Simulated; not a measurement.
# Br6Rh2, PBE0: a self-consistent calculation at fixed positions

Program: an electronic-structure code (development build), plane waves with its own PAW datasets. The cell is a known structure type with other elements put in, at an estimated volume. It was generated, and needn't be a real material.

## Input

Lengths are in Å, energies in eV and positions fractional. Keys for the starting density, mixing and convergence are left out.

```yaml
crystal:
  lattice:
    - [6.229425, 0.0, 0.0]
    - [3.114712, -5.428499, 0.0]
    - [2.009919, 0.0, -5.938036]
  atoms:
    - { symbol: Br, position: [0.419, 0.656, 0.228] }
    - { symbol: Br, position: [0.925, 0.656, 0.772] }
    - { symbol: Br, position: [0.581, 0.344, 0.772] }
    - { symbol: Br, position: [0.075, 0.344, 0.228] }
    - { symbol: Rh, position: [0.167, 0.666, 0.0] }
    - { symbol: Rh, position: [0.833, 0.334, 0.0] }
    - { symbol: Br, position: [0.233, 0.0, 0.774] }
    - { symbol: Br, position: [0.767, 0.0, 0.226] }
kpoints:
  mp_grid: { grid: [2, 2, 2], shift: [0, 0, 0] }
magnetization:
  spin_polarized: false
scf:
  occupations: { method: fermi_dirac, width: 0.0156 }
hamiltonian:
  pseudopotentials: { kind: paw }
  xc: pbe0
basis:
  ecutwfc: 420
```

## Result

The hybrid ran on the mesh above. Its free energy and density were then corrected to a 4×4×3 mesh, by adding the change that a PBE run showed between the two meshes.

- Free energy: -29522.6458 eV per cell, -3690.3307 eV per atom (its zero depends on the PAW datasets)
- Valence electrons: 76
- k-points at the start of the run: 6
- Spin: not polarised

Electrons near each atom are the smooth valence density's integral over a sphere (radii in Å: Br 1.40, Rh 1.40). The spheres may overlap, only waves up to 11 Å⁻¹ are summed, and the values aren't ionic charges.

| Atom | Electrons |
|---|---|
| Br 1 | 6.17 |
| Br 2 | 6.17 |
| Br 3 | 6.17 |
| Br 4 | 6.17 |
| Rh 5 | 16.40 |
| Rh 6 | 16.40 |
| Br 7 | 6.15 |
| Br 8 | 6.15 |

Long-wave Fourier components of the smooth valence density, as its integral over the cell times exp(-iG·r), in electrons:

| h k l | d, Å | Re | Im |
|---|---|---|---|
| 0 0 1 | 5.938 | 34.4 | 0.00 |
| 0 1 0 | 5.428 | -15.7 | 0.00 |
| 1 0 0 | 5.184 | 15.4 | 0.00 |
| 1 1 0 | 5.184 | 15.4 | 0.00 |
| 1 0 1 | 4.600 | 14.2 | 0.00 |
| 1 1 1 | 4.600 | 14.2 | 0.00 |
| 0 1 1 | 4.007 | -12.8 | 0.00 |
| 0 1 -1 | 4.007 | -12.8 | 0.00 |
| 1 0 -1 | 3.453 | 11.4 | 0.00 |
| 1 1 -1 | 3.453 | 11.4 | 0.00 |
| 1 2 0 | 3.085 | -21.4 | 0.00 |
| 1 -1 0 | 3.085 | -21.4 | 0.00 |
| 2 1 1 | 3.062 | 20.0 | 0.00 |
| 0 0 2 | 2.969 | 5.29 | 0.00 |

This state isn't known to be the ground state.
